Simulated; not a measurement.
# Sr2Fe2O4, PBE: a self-consistent calculation at fixed positions

Program: an electronic-structure code (development build), plane waves with its own PAW datasets. The cell matches entry 4124111 of the Crystallography Open Database, at 1.041 times its volume per atom.

## Input

Lengths are in Å, energies in eV and positions fractional. Keys for the starting density, mixing and convergence are left out.

```yaml
crystal:
  lattice:
    - [4.04452846, 0.0, 3.5213534]
    - [0.0, 4.04452846, 0.0]
    - [4.04452846, 0.0, -3.5213534]
  atoms:
    - { symbol: Sr, position: [0.0, 0.5, 0.5] }
    - { symbol: Sr, position: [0.5, 0.5, 0.0] }
    - { symbol: Fe, position: [0.0, 0.0, 0.0], spin: 4, spin_axis: [1.0, 0.0, 0.0] }
    - { symbol: Fe, position: [0.5, 0.0, 0.5], spin: 4, spin_axis: [-0.5, 0.86602, 0.0] }
    - { symbol: O, position: [0.25, 0.0, 0.25] }
    - { symbol: O, position: [0.75, 0.0, 0.75] }
    - { symbol: O, position: [0.0, 0.5, 0.0] }
    - { symbol: O, position: [0.5, 0.5, 0.5] }
kpoints:
  mp_grid: { grid: [4, 5, 4], shift: [0.0, 0.0, 0.0] }
magnetization:
  noncollinear: true
  spin_orbit: false
scf:
  occupations: { method: fermi_dirac }
hamiltonian:
  pseudopotentials: { kind: paw }
  xc: pbe
basis:
  ecutwfc: 420
```

## Result

- Free energy: -18324.4884 eV per cell, -2290.5611 eV per atom (its zero depends on the PAW datasets)
- Energy extrapolated to zero smearing: -18324.4226 eV per cell
- Valence electrons: 76
- k-points at the start of the run: 21
- Spin: spinor wavefunctions
- Total spin moment of the cell: about (3.4, 5.9, 0.0) μB

Electrons near each atom are the smooth valence density's integral over a sphere (radii in Å: Sr 1.40, Fe 1.40, O 0.95). The spheres may overlap, only waves up to 11 Å⁻¹ are summed, and the values aren't ionic charges. The spin moments are the program's own, under a smooth weight round each atom that overlaps its neighbours', so an atom can show some of a neighbour's spin and they needn't add up to the total.

| Atom | Electrons | Spin moment (x, y, z), μB |
|---|---|---|
| Sr 1 | 8.09 | -0.01, -0.01, 0.00 |
| Sr 2 | 8.09 | -0.01, -0.01, 0.00 |
| Fe 3 | 15.63 | 1.51, 2.61, 0.00 |
| Fe 4 | 15.63 | 1.50, 2.61, 0.00 |
| O 5 | 5.64 | 0.17, 0.30, 0.00 |
| O 6 | 5.64 | 0.17, 0.30, 0.00 |
| O 7 | 5.64 | 0.18, 0.31, 0.00 |
| O 8 | 5.64 | 0.18, 0.31, 0.00 |

Long-wave Fourier components of the smooth valence density, as its integral over the cell times exp(-iG·r), in electrons:

| h k l | d, Å | Re | Im |
|---|---|---|---|
| 0 1 0 | 4.045 | 13.4 | 0.00 |
| 1 0 1 | 4.045 | 13.4 | 0.00 |
| 1 0 -1 | 3.521 | 33.0 | 0.00 |
| 1 1 1 | 2.860 | 13.4 | 0.00 |
| 1 -1 1 | 2.860 | 13.4 | 0.00 |
| 0 0 2 | 2.656 | 28.8 | 0.00 |
| 1 1 -1 | 2.656 | 28.8 | 0.00 |
| 1 -1 -1 | 2.656 | 28.8 | 0.00 |
| 2 0 0 | 2.656 | 28.8 | 0.00 |
| 0 1 2 | 2.220 | -1.20 | 0.00 |
| 0 1 -2 | 2.220 | -1.20 | 0.00 |
| 2 1 0 | 2.220 | -1.20 | 0.00 |
| 2 -1 0 | 2.220 | -1.20 | 0.00 |
| 0 2 0 | 2.022 | 34.1 | 0.00 |

This state isn't known to be the ground state.
